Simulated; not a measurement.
# K4N4C3S4, r2SCAN: a self-consistent calculation at fixed positions

Program: an electronic-structure code (development build), plane waves with its own PAW datasets. The cell is a crystal's, with a point defect. It was generated, and needn't be a real material.

## Input

Lengths are in Å, energies in eV and positions fractional. Keys for the starting density, mixing and convergence are left out.

```yaml
crystal:
  lattice:
    - [6.745497, -0.026261, 0.169027]
    - [-0.029889, 7.102749, -0.009733]
    - [0.168392, -0.00852, 6.922675]
  atoms:
    - { symbol: K, position: [0.203285, 0.000798, 0.749482] }
    - { symbol: K, position: [0.786954, 0.502828, 0.254014] }
    - { symbol: K, position: [0.792275, 0.011732, 0.261171] }
    - { symbol: K, position: [0.208349, 0.510575, 0.746988] }
    - { symbol: "N", position: [0.07752, 0.251638, 0.398832] }
    - { symbol: "N", position: [0.938627, 0.249441, 0.914705] }
    - { symbol: "N", position: [0.080111, 0.753781, 0.099162] }
    - { symbol: "N", position: [0.914473, 0.758526, 0.599452] }
    - { symbol: C, position: [0.788915, 0.25273, 0.789422] }
    - { symbol: C, position: [0.196409, 0.753439, 0.224514] }
    - { symbol: C, position: [0.795985, 0.750851, 0.725051] }
    - { symbol: S, position: [0.383886, 0.248231, 0.099306] }
    - { symbol: S, position: [0.626459, 0.250365, 0.593123] }
    - { symbol: S, position: [0.388222, 0.758476, 0.413104] }
    - { symbol: S, position: [0.613976, 0.753066, 0.898] }
kpoints:
  mp_grid: { grid: [3, 3, 3], shift: [0.5, 0.5, 0.5] }
magnetization:
  spin_polarized: false
scf:
  occupations: { method: fermi_dirac }
  lower_state_search: "off"
hamiltonian:
  pseudopotentials: { kind: paw }
  xc: r2scan
basis:
  ecutwfc: 500
```

## Result

- Free energy: -12085.1433 eV per cell, -805.6762 eV per atom (its zero depends on the PAW datasets)
- Energy extrapolated to zero smearing: -12084.9889 eV per cell
- Valence electrons: 92
- k-points at the start of the run: 14
- Spin: not polarised

Electrons near each atom are the smooth valence density's integral over a sphere (radii in Å: K 1.40, N 1.02, C 1.06, S 1.32). The spheres may overlap, only waves up to 11 Å⁻¹ are summed, and the values aren't ionic charges.

| Atom | Electrons |
|---|---|
| K 1 | 7.84 |
| K 2 | 7.83 |
| K 3 | 7.84 |
| K 4 | 7.83 |
| N 5 | 4.17 |
| N 6 | 4.88 |
| N 7 | 5.24 |
| N 8 | 5.37 |
| C 9 | 3.99 |
| C 10 | 4.44 |
| C 11 | 4.87 |
| S 12 | 4.88 |
| S 13 | 5.37 |
| S 14 | 5.28 |
| S 15 | 5.58 |

Long-wave Fourier components of the smooth valence density, as its integral over the cell times exp(-iG·r), in electrons:

| h k l | d, Å | Re | Im |
|---|---|---|---|
| 0 1 0 | 7.103 | 0.80 | 3.58 |
| 0 0 1 | 6.916 | -0.12 | 3.22 |
| 1 0 0 | 6.739 | 12.4 | 3.48 |
| 0 1 -1 | 4.961 | -1.64 | -1.18 |
| 1 0 1 | 4.950 | 7.12 | -0.61 |
| 0 1 1 | 4.949 | 0.94 | -1.26 |
| 1 -1 0 | 4.908 | -2.85 | -0.73 |
| 1 1 0 | 4.869 | 3.75 | 0.40 |
| 1 0 -1 | 4.712 | -5.90 | -2.01 |
| 1 -1 1 | 4.076 | -0.18 | 2.87 |
| 1 1 1 | 4.047 | -0.56 | -3.37 |
| 1 -1 -1 | 3.934 | 1.94 | -3.08 |
| 1 1 -1 | 3.919 | -1.36 | 2.03 |
| 0 2 0 | 3.551 | -12.7 | -0.60 |

This state isn't known to be the ground state.
